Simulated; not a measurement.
# S8Au2P2, PBE: a self-consistent calculation at fixed positions

Program: an electronic-structure code (development build), plane waves with its own PAW datasets. The cell is disordered. It was generated, and needn't be a real material.

## Input

Lengths are in Å, energies in eV and positions fractional. Keys for the starting density, mixing and convergence are left out.

```yaml
crystal:
  lattice:
    - [7.809176, 0.916852, -0.664572]
    - [0.553913, 6.695586, -0.293777]
    - [-0.621489, 0.884408, 6.20412]
  atoms:
    - { symbol: S, position: [0.250699, 0.152892, 0.491681] }
    - { symbol: S, position: [0.676293, 0.923751, 0.025597] }
    - { symbol: S, position: [0.005489, 0.667407, 0.954631] }
    - { symbol: S, position: [0.390747, 0.720858, 0.872808] }
    - { symbol: S, position: [0.851476, 0.437255, 0.26334] }
    - { symbol: S, position: [0.9087, 0.325998, 0.735377] }
    - { symbol: Au, position: [0.663044, 0.761779, 0.56513] }
    - { symbol: Au, position: [0.280571, 0.613603, 0.395769] }
    - { symbol: S, position: [0.575236, 0.226513, 0.358908] }
    - { symbol: S, position: [0.935805, 0.986737, 0.390451] }
    - { symbol: P, position: [0.382303, 0.285476, 0.90736] }
    - { symbol: P, position: [0.15741, 0.02199, 0.062482] }
kpoints:
  mp_grid: { grid: [3, 3, 3], shift: [0.0, 0.0, 0.5] }
magnetization:
  spin_polarized: false
scf:
  occupations: { method: fermi_dirac }
  lower_state_search: "off"
hamiltonian:
  pseudopotentials: { kind: paw }
  xc: pbe
basis:
  ecutwfc: 420
```

## Result

- Free energy: -35011.0892 eV per cell, -2917.5908 eV per atom (its zero depends on the PAW datasets)
- Energy extrapolated to zero smearing: -35010.8930 eV per cell
- Valence electrons: 96
- k-points at the start of the run: 14
- Spin: not polarised

Electrons near each atom are the smooth valence density's integral over a sphere (radii in Å: S 1.32, Au 1.40, P 1.39). The spheres may overlap, only waves up to 11 Å⁻¹ are summed, and the values aren't ionic charges.

| Atom | Electrons |
|---|---|
| S 1 | 4.82 |
| S 2 | 4.77 |
| S 3 | 4.78 |
| S 4 | 4.81 |
| S 5 | 4.74 |
| S 6 | 4.78 |
| Au 7 | 17.43 |
| Au 8 | 17.45 |
| S 9 | 4.79 |
| S 10 | 4.80 |
| P 11 | 3.67 |
| P 12 | 3.70 |

Long-wave Fourier components of the smooth valence density, as its integral over the cell times exp(-iG·r), in electrons:

| h k l | d, Å | Re | Im |
|---|---|---|---|
| 1 0 0 | 7.594 | -6.71 | -1.06 |
| 0 1 0 | 6.535 | -5.88 | 20.2 |
| 0 0 1 | 6.162 | -21.7 | -5.91 |
| 1 1 0 | 5.598 | -3.19 | 1.12 |
| 1 0 -1 | 5.293 | 16.8 | 1.42 |
| 0 1 1 | 4.795 | 2.89 | -7.50 |
| 1 -1 0 | 4.491 | 2.90 | 17.6 |
| 1 0 1 | 4.400 | -0.40 | -3.62 |
| 0 1 -1 | 4.226 | 8.75 | -13.4 |
| 1 1 -1 | 4.206 | -11.0 | 14.5 |
| 1 1 1 | 4.083 | 10.8 | -11.2 |
| 1 -1 -1 | 4.026 | -6.53 | -21.3 |
| 2 0 0 | 3.797 | -16.5 | -0.39 |
| 2 1 0 | 3.649 | 15.3 | -24.0 |

This state isn't known to be the ground state.
